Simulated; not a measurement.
# InBr2, r2SCAN: a self-consistent calculation at fixed positions

Program: an electronic-structure code (development build), plane waves with its own PAW datasets. The cell is a known structure type with other elements put in, then strained and with its atoms displaced. It was generated, and needn't be a real material.

## Input

Lengths are in Å, energies in eV and positions fractional. Keys for the starting density, mixing and convergence are left out.

```yaml
crystal:
  lattice:
    - [4.124086, -0.019463, 0.003348]
    - [-2.078899, 3.579833, 0.024829]
    - [0.016569, -2.331324, 6.592876]
  atoms:
    - { symbol: In, position: [0.043792, 0.099812, 0.00406] }
    - { symbol: Br, position: [0.15838, 0.506567, 0.793441] }
    - { symbol: Br, position: [0.785985, 0.482044, 0.235581] }
kpoints:
  mp_grid: { grid: [5, 5, 3], shift: [0.0, 0.5, 0.0] }
magnetization:
  spin_polarized: false
scf:
  occupations: { method: fermi_dirac }
  lower_state_search: "off"
hamiltonian:
  pseudopotentials: { kind: paw }
  xc: r2scan
basis:
  ecutwfc: 500
```

## Result

- Free energy: -11198.9896 eV per cell, -3732.9965 eV per atom (its zero depends on the PAW datasets)
- Energy extrapolated to zero smearing: -11198.9649 eV per cell
- Valence electrons: 27
- k-points at the start of the run: 38
- Spin: not polarised

Electrons near each atom are the smooth valence density's integral over a sphere (radii in Å: In 1.40, Br 1.40). The spheres may overlap, only waves up to 11 Å⁻¹ are summed, and the values aren't ionic charges.

| Atom | Electrons |
|---|---|
| In 1 | 11.50 |
| Br 2 | 6.20 |
| Br 3 | 6.13 |

Long-wave Fourier components of the smooth valence density, as the integral over the cell of the density times exp(-iG·r), in electrons:

| h k l | d, Å | Re | Im |
|---|---|---|---|
| 0 0 1 | 6.610 | 13.3 | -0.49 |
| 1 -1 0 | 3.532 | 4.60 | 2.41 |
| 1 0 0 | 3.506 | 11.0 | -1.78 |
| 0 1 -1 | 3.504 | 6.21 | -4.81 |
| 0 1 0 | 3.375 | -0.22 | -5.10 |
| 1 -1 1 | 3.366 | 1.15 | 2.33 |
| 1 0 -1 | 3.338 | 2.48 | -3.51 |
| 0 0 2 | 3.305 | 2.03 | 0.72 |
| 1 -1 -1 | 2.914 | 11.0 | 3.62 |
| 1 0 1 | 2.902 | 12.3 | -1.73 |
| 0 1 -2 | 2.877 | 11.0 | -2.81 |
| 0 1 1 | 2.673 | 4.19 | -4.06 |
| 1 -1 2 | 2.652 | 6.87 | 1.95 |
| 1 0 -2 | 2.636 | 3.63 | -2.59 |

This state isn't known to be the ground state.
